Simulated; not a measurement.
# MnF3Tl, PBE: a self-consistent calculation at fixed positions

Program: an electronic-structure code (development build), plane waves with its own PAW datasets. The cell is a known structure type with other elements put in, at an estimated volume. It was generated, and needn't be a real material.

## Input

Lengths are in Å, energies in eV and positions fractional. Keys for the starting density, mixing and convergence are left out.

```yaml
crystal:
  lattice:
    - [4.38926959, 0.0, 0.0]
    - [0.0, 4.38926959, 0.0]
    - [0.0, 0.0, 4.38926959]
  atoms:
    - { symbol: Mn, position: [0.0, 0.0, 0.0], spin: 5.0 }
    - { symbol: F, position: [0.5, 0.0, 0.0] }
    - { symbol: F, position: [0.0, 0.5, 0.0] }
    - { symbol: F, position: [0.0, 0.0, 0.5] }
    - { symbol: Tl, position: [0.5, 0.5, 0.5] }
kpoints:
  mp_grid: { grid: [4, 4, 4], shift: [0.5, 0.5, 0.5] }
magnetization:
  spin_polarized: true
scf:
  occupations: { method: fermi_dirac }
hamiltonian:
  pseudopotentials: { kind: paw }
  xc: pbe
basis:
  ecutwfc: 420
```

## Result

- Free energy: -17770.3514 eV per cell, -3554.0703 eV per atom (its zero depends on the PAW datasets)
- Energy extrapolated to zero smearing: -17770.3514 eV per cell
- Valence electrons: 49
- k-points at the start of the run: 4
- Spin: collinear
- Total spin moment of the cell: about 5.0 μB

Electrons near each atom are the smooth valence density's integral over a sphere (radii in Å: Mn 1.40, F 0.96, Tl 1.40). The spheres may overlap, only waves up to 11 Å⁻¹ are summed, and the values aren't ionic charges. The spin moments are the program's own, from other spheres that don't overlap.

| Atom | Electrons | Spin moment, μB |
|---|---|---|
| Mn 1 | 13.85 | 4.27 |
| F 2 | 6.67 | 0.07 |
| F 3 | 6.67 | 0.07 |
| F 4 | 6.67 | 0.07 |
| Tl 5 | 11.08 | 0.00 |

Long-wave Fourier components of the smooth valence density, as its integral over the cell times exp(-iG·r), in electrons:

| h k l | d, Å | Re | Im |
|---|---|---|---|
| 0 0 1 | 4.389 | 9.17 | 0.00 |
| 0 1 0 | 4.389 | 9.17 | 0.00 |
| 1 0 0 | 4.389 | 9.17 | 0.00 |
| 0 1 1 | 3.104 | 12.0 | 0.00 |
| 0 1 -1 | 3.104 | 12.0 | 0.00 |
| 1 0 1 | 3.104 | 12.0 | 0.00 |
| 1 0 -1 | 3.104 | 12.0 | 0.00 |
| 1 1 0 | 3.104 | 12.0 | 0.00 |
| 1 -1 0 | 3.104 | 12.0 | 0.00 |
| 1 1 1 | 2.534 | -11.2 | 0.00 |
| 1 1 -1 | 2.534 | -11.2 | 0.00 |
| 1 -1 1 | 2.534 | -11.2 | 0.00 |
| 1 -1 -1 | 2.534 | -11.2 | 0.00 |
| 0 0 2 | 2.195 | 26.0 | 0.00 |

This state isn't known to be the ground state.
